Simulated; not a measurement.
# Be2F6, RPBE: a self-consistent calculation at fixed positions

Program: an electronic-structure code (development build), plane waves with its own PAW datasets. The cell is a crystal's, with a point defect. It was generated, and needn't be a real material.

## Input

Lengths are in Å, energies in eV and positions fractional. Keys for the starting density, mixing and convergence are left out.

```yaml
crystal:
  lattice:
    - [2.521817, 4.27926, 0.095773]
    - [-2.441503, 4.232891, 0.087422]
    - [0.009169, 0.116128, 5.268776]
  atoms:
    - { symbol: Be, position: [0.463511, 0.007443, 0.333717] }
    - { symbol: Be, position: [0.997124, 0.497728, 0.700555] }
    - { symbol: F, position: [0.185164, 0.251612, 0.498373] }
    - { symbol: F, position: [0.773852, 0.419957, 0.811753] }
    - { symbol: F, position: [0.601334, 0.152395, 0.185455] }
    - { symbol: F, position: [0.744954, 0.823743, 0.477165] }
    - { symbol: F, position: [0.16559, 0.61013, 0.884946] }
    - { symbol: F, position: [0.438109, 0.781207, 0.194973] }
kpoints:
  mp_grid: { grid: [4, 4, 4], shift: [0.0, 0.0, 0.0] }
magnetization:
  spin_polarized: false
scf:
  occupations: { method: fermi_dirac, width: 0.1489 }
  lower_state_search: "off"
hamiltonian:
  pseudopotentials: { kind: paw }
  xc: rpbe
basis:
  ecutwfc: 420
```

## Result

- Free energy: -5049.7066 eV per cell, -631.2133 eV per atom (its zero depends on the PAW datasets)
- Energy extrapolated to zero smearing: -5049.3836 eV per cell
- Valence electrons: 46
- k-points at the start of the run: 36
- Spin: not polarised

Electrons near each atom are the smooth valence density's integral over a sphere (radii in Å: Be 1.31, F 0.96). The spheres may overlap, only waves up to 11 Å⁻¹ are summed, and the values aren't ionic charges.

| Atom | Electrons |
|---|---|
| Be 1 | 8.01 |
| Be 2 | 5.36 |
| F 3 | 6.81 |
| F 4 | 6.64 |
| F 5 | 6.62 |
| F 6 | 6.70 |
| F 7 | 6.57 |
| F 8 | 6.65 |

Long-wave Fourier components of the smooth valence density, as its integral over the cell times exp(-iG·r), in electrons:

| h k l | d, Å | Re | Im |
|---|---|---|---|
| 0 0 1 | 5.265 | -1.71 | -2.70 |
| 1 0 0 | 4.322 | -4.40 | 2.44 |
| 1 1 0 | 4.253 | -8.57 | 0.35 |
| 0 1 0 | 4.252 | -2.70 | 1.24 |
| 1 0 1 | 3.381 | -3.34 | 11.8 |
| 1 1 1 | 3.381 | 14.3 | 4.58 |
| 0 1 1 | 3.340 | -4.28 | -10.5 |
| 1 0 -1 | 3.301 | -2.78 | -14.1 |
| 0 1 -1 | 3.277 | -7.89 | 15.4 |
| 1 1 -1 | 3.240 | 11.2 | 0.38 |
| 0 0 2 | 2.632 | -0.90 | 3.34 |
| 2 1 0 | 2.482 | -1.64 | 1.92 |
| 1 -1 0 | 2.481 | -6.58 | 4.55 |
| 1 2 0 | 2.442 | -4.01 | 4.09 |

This state isn't known to be the ground state.
